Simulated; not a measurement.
# Ba2S2F2Mn2Te2, a composed functional: a self-consistent calculation at fixed positions

Program: an electronic-structure code (development build), plane waves with its own PAW datasets. The cell is a stack of two films. It was generated, and needn't be a real material.

## Input

Lengths are in Å, energies in eV and positions fractional. Keys for the starting density, mixing and convergence are left out.

```yaml
crystal:
  lattice:
    - [4.188002, -0.073385, -0.074869]
    - [-1.501846, -7.632872, -0.034269]
    - [-0.14098, 0.067959, 8.38339]
  atoms:
    - { symbol: Ba, position: [0.367291, 0.586132, 0.148863] }
    - { symbol: Ba, position: [0.742581, 0.137645, 0.321722] }
    - { symbol: S, position: [0.886828, 0.662912, 0.439152] }
    - { symbol: S, position: [0.268806, 0.025998, 0.081132] }
    - { symbol: F, position: [0.853461, 0.359118, 0.125416] }
    - { symbol: F, position: [0.387037, 0.292908, 0.400463] }
    - { symbol: Mn, position: [0.094449, 0.564236, 0.60405] }
    - { symbol: Mn, position: [0.864744, 0.170339, 0.817972] }
    - { symbol: Te, position: [0.553192, 0.474546, 0.843785] }
    - { symbol: Te, position: [0.237067, 0.888253, 0.804371] }
kpoints:
  mp_grid: { grid: [5, 3, 2], shift: [0.0, 0.0, 0.5] }
magnetization:
  spin_polarized: false
scf:
  occupations: { method: fermi_dirac }
  lower_state_search: "off"
hamiltonian:
  pseudopotentials: { kind: paw }
  xc: { exchange: r2scan, correlation: pbe }
basis:
  ecutwfc: 500
```

## Result

- Free energy: -37155.7479 eV per cell, -3715.5748 eV per atom (its zero depends on the PAW datasets)
- Energy extrapolated to zero smearing: -37155.6022 eV per cell
- Valence electrons: 108
- k-points at the start of the run: 15
- Spin: not polarised

Electrons near each atom are the smooth valence density's integral over a sphere (radii in Å: Ba 1.40, S 1.32, F 0.96, Mn 1.40, Te 1.40). The spheres may overlap, only waves up to 11 Å⁻¹ are summed, and the values aren't ionic charges.

| Atom | Electrons |
|---|---|
| Ba 1 | 7.40 |
| Ba 2 | 7.50 |
| S 3 | 5.79 |
| S 4 | 5.32 |
| F 5 | 6.76 |
| F 6 | 6.77 |
| Mn 7 | 14.66 |
| Mn 8 | 13.73 |
| Te 9 | 14.18 |
| Te 10 | 14.00 |

Long-wave Fourier components of the smooth valence density, as its integral over the cell times exp(-iG·r), in electrons:

| h k l | d, Å | Re | Im |
|---|---|---|---|
| 0 0 1 | 8.379 | 8.11 | 19.8 |
| 0 1 0 | 7.657 | -14.8 | -9.95 |
| 0 1 -1 | 5.697 | 15.2 | -6.03 |
| 0 1 1 | 5.609 | 0.62 | -5.50 |
| 0 0 2 | 4.189 | -16.7 | 14.0 |
| 1 0 0 | 4.121 | 5.42 | -4.51 |
| 1 -1 0 | 3.929 | -15.4 | -4.54 |
| 0 2 0 | 3.829 | 11.2 | -8.23 |
| 1 0 -1 | 3.754 | -13.5 | -2.68 |
| 0 1 -2 | 3.700 | -22.2 | -9.16 |
| 0 1 2 | 3.652 | 2.86 | 18.1 |
| 1 0 1 | 3.645 | -3.35 | 11.2 |
| 1 -1 -1 | 3.596 | 1.33 | 5.74 |
| 1 -1 1 | 3.521 | 6.24 | -3.37 |

This state isn't known to be the ground state.
